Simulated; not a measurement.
# W5Sm, PBE: a self-consistent calculation at fixed positions

Program: an electronic-structure code (development build), plane waves with its own PAW datasets. The cell is a known structure type with other elements put in, at an estimated volume. It was generated, and needn't be a real material.

## Input

Lengths are in Å, energies in eV and positions fractional. Keys for the starting density, mixing and convergence are left out.

```yaml
crystal:
  lattice:
    - [5.48567326, 0.0, 0.0]
    - [-2.74283663, 4.75073249, 0.0]
    - [0.0, 0.0, 4.42730778]
  atoms:
    - { symbol: W, position: [0.3333, 0.6667, 0.0], spin: 1.0 }
    - { symbol: W, position: [0.6666, 0.3333, 0.0], spin: 1.0 }
    - { symbol: Sm, position: [0.0, 0.0, 0.0], spin: 5.0 }
    - { symbol: W, position: [0.5, 0.0, 0.5], spin: 1.0 }
    - { symbol: W, position: [0.5, 0.5, 0.5], spin: 1.0 }
    - { symbol: W, position: [0.0, 0.5, 0.5], spin: 1.0 }
kpoints:
  mp_grid: { grid: [4, 4, 4], shift: [0.0, 0.0, 0.5] }
magnetization:
  spin_polarized: true
scf:
  occupations: { method: gaussian, width: 0.0348 }
hamiltonian:
  pseudopotentials: { kind: paw }
  xc: pbe
basis:
  ecutwfc: 420
```

## Result

- Free energy: -60166.1189 eV per cell, -10027.6865 eV per atom (its zero depends on the PAW datasets)
- Energy extrapolated to zero smearing: -60166.1161 eV per cell
- Valence electrons: 86
- k-points at the start of the run: 14
- Spin: collinear
- Total spin moment of the cell: about 5.7 μB

Electrons near each atom are the smooth valence density's integral over a sphere (radii in Å: W 1.40, Sm 1.40). The spheres may overlap, only waves up to 11 Å⁻¹ are summed, and the values aren't ionic charges. The spin moments are the program's own, from other spheres that don't overlap.

| Atom | Electrons | Spin moment, μB |
|---|---|---|
| W 1 | 12.59 | -0.02 |
| W 2 | 12.59 | -0.02 |
| Sm 3 | 13.76 | 5.42 |
| W 4 | 12.65 | 0.01 |
| W 5 | 12.65 | 0.01 |
| W 6 | 12.65 | 0.01 |

Long-wave Fourier components of the smooth valence density, as its integral over the cell times exp(-iG·r), in electrons:

| h k l | d, Å | Re | Im |
|---|---|---|---|
| 0 1 0 | 4.751 | -9.13 | 0.00 |
| 1 0 0 | 4.751 | -9.14 | 0.00 |
| 1 -1 0 | 4.751 | -9.14 | 0.00 |
| 0 0 1 | 4.427 | 1.47 | 0.00 |
| 0 1 1 | 3.239 | 9.33 | 0.00 |
| 0 1 -1 | 3.239 | 9.33 | 0.00 |
| 1 0 1 | 3.239 | 9.32 | 0.00 |
| 1 0 -1 | 3.239 | 9.32 | 0.00 |
| 1 -1 1 | 3.239 | 9.32 | 0.00 |
| 1 -1 -1 | 3.239 | 9.32 | 0.00 |
| 1 1 0 | 2.743 | 14.5 | 0.00 |
| 1 -2 0 | 2.743 | 14.5 | 0.00 |
| 2 -1 0 | 2.743 | 14.5 | 0.01 |
| 0 2 0 | 2.375 | 17.3 | 0.00 |

This state isn't known to be the ground state. An open f shell has many self-consistent states, and a run often ends in a higher one.
